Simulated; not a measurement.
# WFeBa2O5, PBE +U: a self-consistent calculation at fixed positions

Program: an electronic-structure code (development build), plane waves with its own PAW datasets. The cell is a crystal's, with a point defect. It was generated, and needn't be a real material.

## Input

Lengths are in Å, energies in eV and positions fractional. Keys for the starting density, mixing and convergence are left out.

```yaml
crystal:
  lattice:
    - [-2.788504, 2.80694, 4.000055]
    - [2.825152, -2.798614, 4.020115]
    - [2.830994, 2.841104, -3.994158]
  atoms:
    - { symbol: W, position: [3.5e-05, 0.990146, 0.994541], spin: 1.0 }
    - { symbol: Fe, position: [0.506736, 0.50783, 0.006539], spin: 4.0 }
    - { symbol: Ba, position: [0.747346, 0.252988, 0.480238] }
    - { symbol: Ba, position: [0.238145, 0.763099, 0.512877] }
    - { symbol: O, position: [0.230894, 0.220397, 0.470985] }
    - { symbol: O, position: [0.245804, 0.787632, 0.009312] }
    - { symbol: O, position: [0.740156, 0.22692, 0.980411] }
    - { symbol: O, position: [0.238384, 0.221883, 0.977293] }
    - { symbol: O, position: [0.760241, 0.756066, 0.983302] }
kpoints:
  mp_grid: { grid: [4, 4, 5], shift: [0.5, 0.0, 0.5] }
magnetization:
  spin_polarized: true
scf:
  occupations: { method: fermi_dirac }
hamiltonian:
  pseudopotentials: { kind: paw }
  xc: pbe
  hubbard:
    projectors: all-electron-ortho-atomic
    sites:
      - { species: Fe, l: d, u_eff: 6.41 }
      - { species: W, l: d, u_eff: 2.61 }
    double_counting: amf
basis:
  ecutwfc: 420
```

## Result

- Free energy: -29611.2481 eV per cell, -3290.1387 eV per atom (its zero depends on the PAW datasets)
- Energy extrapolated to zero smearing: -29611.2211 eV per cell
- Valence electrons: 80
- k-points at the start of the run: 40
- Spin: collinear, with every site's spin moment under 0.01 μB

Electrons near each atom are the smooth valence density's integral over a sphere (radii in Å: W 1.40, Fe 1.40, Ba 1.40, O 0.95). The spheres may overlap, only waves up to 11 Å⁻¹ are summed, and the values aren't ionic charges.

| Atom | Electrons |
|---|---|
| W 1 | 13.61 |
| Fe 2 | 15.39 |
| Ba 3 | 7.45 |
| Ba 4 | 7.46 |
| O 5 | 5.75 |
| O 6 | 5.85 |
| O 7 | 5.74 |
| O 8 | 5.74 |
| O 9 | 5.79 |

Long-wave Fourier components of the smooth valence density, as its integral over the cell times exp(-iG·r), in electrons:

| h k l | d, Å | Re | Im |
|---|---|---|---|
| 0 1 0 | 4.642 | 1.26 | -3.98 |
| 1 0 0 | 4.622 | -1.78 | -4.61 |
| 0 1 -1 | 4.613 | -0.48 | 5.34 |
| 1 0 -1 | 4.602 | -3.30 | 4.83 |
| 0 0 1 | 4.027 | 26.9 | 0.24 |
| 1 1 -1 | 4.010 | 16.9 | 0.69 |
| 1 -1 0 | 3.966 | 17.1 | -3.42 |
| 1 1 0 | 2.853 | 19.6 | -2.59 |
| 1 1 -2 | 2.830 | 19.3 | 0.76 |
| 1 -1 -1 | 2.828 | 19.4 | -0.71 |
| 0 2 -1 | 2.827 | 11.3 | 0.97 |
| 1 -1 1 | 2.824 | 19.3 | -0.92 |
| 2 0 -1 | 2.813 | 10.8 | 0.44 |
| 0 1 1 | 2.431 | -3.32 | 5.05 |

This state isn't known to be the ground state.
